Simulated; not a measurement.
# UO, PBE +U with spin-orbit coupling: a self-consistent calculation at fixed positions

Program: an electronic-structure code (development build), plane waves with its own PAW datasets. The cell is a known structure type with other elements put in, at an estimated volume. It was generated, and needn't be a real material.

## Input

Lengths are in Å, energies in eV and positions fractional. Keys for the starting density, mixing and convergence are left out.

```yaml
crystal:
  lattice:
    - [0.0, 2.515155, 2.515155]
    - [2.515155, 0.0, 2.515155]
    - [2.515155, 2.515155, 0.0]
  atoms:
    - { symbol: U, position: [0.0, 0.0, 0.0], spin: 2, spin_axis: [-0.3314, 0.50251, -0.79853] }
    - { symbol: O, position: [0.5, 0.5, 0.5] }
kpoints:
  mp_grid: { grid: [6, 6, 6], shift: [0.0, 0.0, 0.0] }
magnetization:
  noncollinear: true
  spin_orbit: true
scf:
  occupations: { method: fermi_dirac, width: 0.1043 }
hamiltonian:
  pseudopotentials: { kind: paw_fr }
  xc: pbe
  hubbard:
    projectors: all-electron-ortho-atomic
    sites: [{ species: U, l: f, u_eff: 3.24 }]
basis:
  ecutwfc: 420
```

## Result

- Free energy: -14743.1379 eV per cell, -7371.5690 eV per atom (its zero depends on the PAW datasets)
- Energy extrapolated to zero smearing: -14743.1176 eV per cell
- Valence electrons: 20
- k-points at the start of the run: 112
- Spin: spinor wavefunctions
- Total spin moment of the cell: about (-1.2, 1.2, -1.2) μB

Electrons near each atom are the smooth valence density's integral over a sphere (radii in Å: U 1.40, O 0.95). The spheres may overlap, only waves up to 11 Å⁻¹ are summed, and the values aren't ionic charges. The spin moments are the program's own, under a smooth weight round each atom that overlaps its neighbours', so an atom can show some of a neighbour's spin and they needn't add up to the total.

| Atom | Electrons | Spin moment (x, y, z), μB |
|---|---|---|
| U 1 | 11.06 | -0.91, 0.92, -0.91 |
| O 2 | 5.68 | -0.05, 0.05, -0.05 |

Eigenvalues of the Hubbard occupation matrices (spin and orbital together):

- U 1 5f: 0.01 0.01 0.01 0.03 0.03 0.03 0.03 0.04 0.04 0.04 0.05 0.87 0.92 0.92

Long-wave Fourier components of the smooth valence density, as the integral over the cell of the density times exp(-iG·r), in electrons:

| h k l | d, Å | Re | Im |
|---|---|---|---|
| 0 0 1 | 2.904 | 0.97 | 0.00 |
| 0 1 0 | 2.904 | 0.97 | 0.00 |
| 1 0 0 | 2.904 | 0.97 | 0.00 |
| 1 1 1 | 2.904 | 0.97 | 0.00 |
| 0 1 1 | 2.515 | 7.94 | 0.00 |
| 1 0 1 | 2.515 | 7.94 | 0.00 |
| 1 1 0 | 2.515 | 7.94 | 0.00 |
| 0 1 -1 | 1.778 | 3.85 | 0.00 |
| 1 0 -1 | 1.778 | 3.84 | 0.00 |
| 1 1 2 | 1.778 | 3.84 | 0.00 |
| 1 2 1 | 1.778 | 3.85 | 0.00 |
| 1 -1 0 | 1.778 | 3.85 | 0.00 |
| 2 1 1 | 1.778 | 3.84 | 0.00 |
| 0 1 2 | 1.517 | -1.39 | 0.00 |

This state isn't known to be the ground state. An open f shell has many self-consistent states, and a run often ends in a higher one.
